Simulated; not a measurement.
# ScS, r2SCAN: a self-consistent calculation at fixed positions

Program: an electronic-structure code (development build), plane waves with its own PAW datasets. The cell matches entry 1539525 of the Crystallography Open Database, at 1.031 times its volume per atom.

## Input

Lengths are in Å, energies in eV and positions fractional. Keys for the starting density, mixing and convergence are left out.

```yaml
crystal:
  lattice:
    - [0.0, 2.609539, 2.609539]
    - [2.609539, 0.0, 2.609539]
    - [2.609539, 2.609539, 0.0]
  atoms:
    - { symbol: Sc, position: [0.5, 0.5, 0.5] }
    - { symbol: S, position: [0.0, 0.0, 0.0] }
kpoints:
  mp_grid: { grid: [6, 6, 6], shift: [0.0, 0.0, 0.0] }
magnetization:
  spin_polarized: false
scf:
  occupations: { method: fermi_dirac, width: 0.1288 }
  lower_state_search: "off"
hamiltonian:
  pseudopotentials: { kind: paw }
  xc: r2scan
basis:
  ecutwfc: 500
```

## Result

- Free energy: -3050.6817 eV per cell, -1525.3409 eV per atom (its zero depends on the PAW datasets)
- Energy extrapolated to zero smearing: -3050.6572 eV per cell
- Valence electrons: 17
- k-points at the start of the run: 16
- Spin: not polarised

Electrons near each atom are the smooth valence density's integral over a sphere (radii in Å: Sc 1.40, S 1.32). The spheres may overlap, only waves up to 11 Å⁻¹ are summed, and the values aren't ionic charges.

| Atom | Electrons |
|---|---|
| Sc 1 | 9.63 |
| S 2 | 5.59 |

Long-wave Fourier components of the smooth valence density, as its integral over the cell times exp(-iG·r), in electrons:

| h k l | d, Å | Re | Im |
|---|---|---|---|
| 0 0 1 | 3.013 | -3.65 | 0.00 |
| 0 1 0 | 3.013 | -3.65 | 0.00 |
| 1 0 0 | 3.013 | -3.65 | 0.00 |
| 1 1 1 | 3.013 | -3.65 | 0.00 |
| 0 1 1 | 2.610 | 7.56 | 0.00 |
| 1 0 1 | 2.610 | 7.56 | 0.00 |
| 1 1 0 | 2.610 | 7.56 | 0.00 |
| 0 1 -1 | 1.845 | 4.11 | 0.00 |
| 1 0 -1 | 1.845 | 4.11 | 0.00 |
| 1 1 2 | 1.845 | 4.11 | 0.00 |
| 1 -1 0 | 1.845 | 4.11 | 0.00 |
| 1 2 1 | 1.845 | 4.11 | 0.00 |
| 2 1 1 | 1.845 | 4.11 | 0.00 |
| 0 1 2 | 1.574 | -2.67 | 0.00 |

This state isn't known to be the ground state.
